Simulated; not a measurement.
# Sr2O6NH3, PBE: a self-consistent calculation at fixed positions

Program: an electronic-structure code (development build), plane waves with its own PAW datasets. The cell is strained, with displaced atoms. It was generated, and needn't be a real material.

## Input

Lengths are in Å, energies in eV and positions fractional. Keys for the starting density, mixing and convergence are left out.

```yaml
crystal:
  lattice:
    - [3.353003, 5.805885, -0.001787]
    - [-3.337478, 5.796922, 0.000413]
    - [-0.001186, -0.000427, 3.606845]
  atoms:
    - { symbol: Sr, position: [0.668976, 0.661349, 0.007858] }
    - { symbol: Sr, position: [0.333614, 0.331124, 0.003198] }
    - { symbol: O, position: [0.993655, 0.195707, 0.011108] }
    - { symbol: O, position: [0.193776, 0.815478, 0.997984] }
    - { symbol: O, position: [0.812156, 0.997354, 0.009806] }
    - { symbol: "N", position: [0.001401, 0.998096, 0.008347] }
    - { symbol: O, position: [0.454974, 0.995953, 0.50525] }
    - { symbol: O, position: [0.001199, 0.5487, 0.503117] }
    - { symbol: O, position: [0.549707, 0.456552, 0.500422] }
    - { symbol: H, position: [0.305536, 0.004916, 0.501254] }
    - { symbol: H, position: [0.994492, 0.693752, 0.498825] }
    - { symbol: H, position: [0.687185, 0.308091, 0.503476] }
kpoints:
  mp_grid: { grid: [3, 3, 5], shift: [0.0, 0.0, 0.5] }
magnetization:
  spin_polarized: false
scf:
  occupations: { method: fermi_dirac }
  lower_state_search: "off"
hamiltonian:
  pseudopotentials: { kind: paw }
  xc: pbe
basis:
  ecutwfc: 420
```

## Result

- Free energy: -10928.6255 eV per cell, -910.7188 eV per atom (its zero depends on the PAW datasets)
- Energy extrapolated to zero smearing: -10928.6255 eV per cell
- Valence electrons: 64
- k-points at the start of the run: 23
- Spin: not polarised

Electrons near each atom are the smooth valence density's integral over a sphere (radii in Å: Sr 1.40, O 0.95, N 1.02, H 0.66). The spheres may overlap, only waves up to 11 Å⁻¹ are summed, and the values aren't ionic charges.

| Atom | Electrons |
|---|---|
| Sr 1 | 8.03 |
| Sr 2 | 8.02 |
| O 3 | 5.89 |
| O 4 | 5.96 |
| O 5 | 5.93 |
| N 6 | 6.52 |
| O 7 | 5.82 |
| O 8 | 5.84 |
| O 9 | 5.84 |
| H 10 | 1.05 |
| H 11 | 1.12 |
| H 12 | 1.09 |

Long-wave Fourier components of the smooth valence density, as its integral over the cell times exp(-iG·r), in electrons:

| h k l | d, Å | Re | Im |
|---|---|---|---|
| 1 0 0 | 5.803 | 1.09 | 0.32 |
| 1 1 0 | 5.801 | 1.11 | -0.61 |
| 0 1 0 | 5.789 | 0.90 | 0.11 |
| 0 0 1 | 3.607 | 12.3 | -0.86 |
| 2 1 0 | 3.352 | 7.49 | 1.95 |
| 1 -1 0 | 3.345 | 7.38 | -1.75 |
| 1 2 0 | 3.345 | 7.60 | -1.15 |
| 1 0 -1 | 3.064 | 9.62 | 0.49 |
| 1 1 -1 | 3.063 | 10.2 | 0.19 |
| 1 1 1 | 3.063 | 9.97 | -0.54 |
| 1 0 1 | 3.062 | 10.6 | -0.45 |
| 0 1 1 | 3.062 | 9.79 | -0.65 |
| 0 1 -1 | 3.061 | 10.3 | -0.08 |
| 2 0 0 | 2.901 | 7.75 | 0.33 |

This state isn't known to be the ground state.
